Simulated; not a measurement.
# NiRu2, r2SCAN: a self-consistent calculation at fixed positions

Program: an electronic-structure code (development build), plane waves with its own PAW datasets. The cell is a known structure type with other elements put in, at an estimated volume. It was generated, and needn't be a real material.

## Input

Lengths are in Å, energies in eV and positions fractional. Keys for the starting density, mixing and convergence are left out.

```yaml
crystal:
  lattice:
    - [0.011799, -1.538633, 2.496121]
    - [0.841637, -1.288091, -2.496121]
    - [4.266364, 1.288091, 2.496121]
  atoms:
    - { symbol: Ni, position: [0.0, 0.0, 0.0] }
    - { symbol: Ru, position: [0.75, 0.25, 0.75] }
    - { symbol: Ru, position: [0.25, 0.75, 0.25] }
kpoints:
  mp_grid: { grid: [7, 7, 4], shift: [0.0, 0.0, 0.0] }
magnetization:
  spin_polarized: false
scf:
  occupations: { method: fermi_dirac }
  lower_state_search: "off"
hamiltonian:
  pseudopotentials: { kind: paw }
  xc: r2scan
basis:
  ecutwfc: 500
```

## Result

- Free energy: -17619.9068 eV per cell, -5873.3023 eV per atom (its zero depends on the PAW datasets)
- Energy extrapolated to zero smearing: -17619.8198 eV per cell
- Valence electrons: 50
- k-points at the start of the run: 60
- Spin: not polarised

Electrons near each atom are the smooth valence density's integral over a sphere (radii in Å: Ni 1.38, Ru 1.40). The spheres may overlap, only waves up to 11 Å⁻¹ are summed, and the values aren't ionic charges.

| Atom | Electrons |
|---|---|
| Ni 1 | 20.70 |
| Ru 2 | 15.93 |
| Ru 3 | 15.93 |

Long-wave Fourier components of the smooth valence density, as its integral over the cell times exp(-iG·r), in electrons:

| h k l | d, Å | Re | Im |
|---|---|---|---|
| 0 0 1 | 4.818 | 16.0 | 0.00 |
| 1 0 0 | 2.512 | 12.3 | 0.00 |
| 0 1 0 | 2.512 | 12.3 | 0.00 |
| 1 -1 1 | 2.496 | 12.3 | 0.00 |
| 0 0 2 | 2.409 | -3.16 | 0.00 |
| 0 1 -1 | 2.406 | -3.19 | 0.00 |
| 1 0 1 | 2.406 | -3.19 | 0.00 |
| 1 -1 0 | 2.390 | -3.11 | 0.00 |
| 0 1 1 | 2.083 | 23.2 | 0.00 |
| 1 0 -1 | 2.083 | 23.2 | 0.00 |
| 1 -1 2 | 2.076 | 23.0 | 0.00 |
| 0 1 -2 | 1.914 | 9.99 | 0.00 |
| 1 0 2 | 1.914 | 9.99 | 0.00 |
| 1 -1 -1 | 1.904 | 9.94 | 0.00 |

This state isn't known to be the ground state.
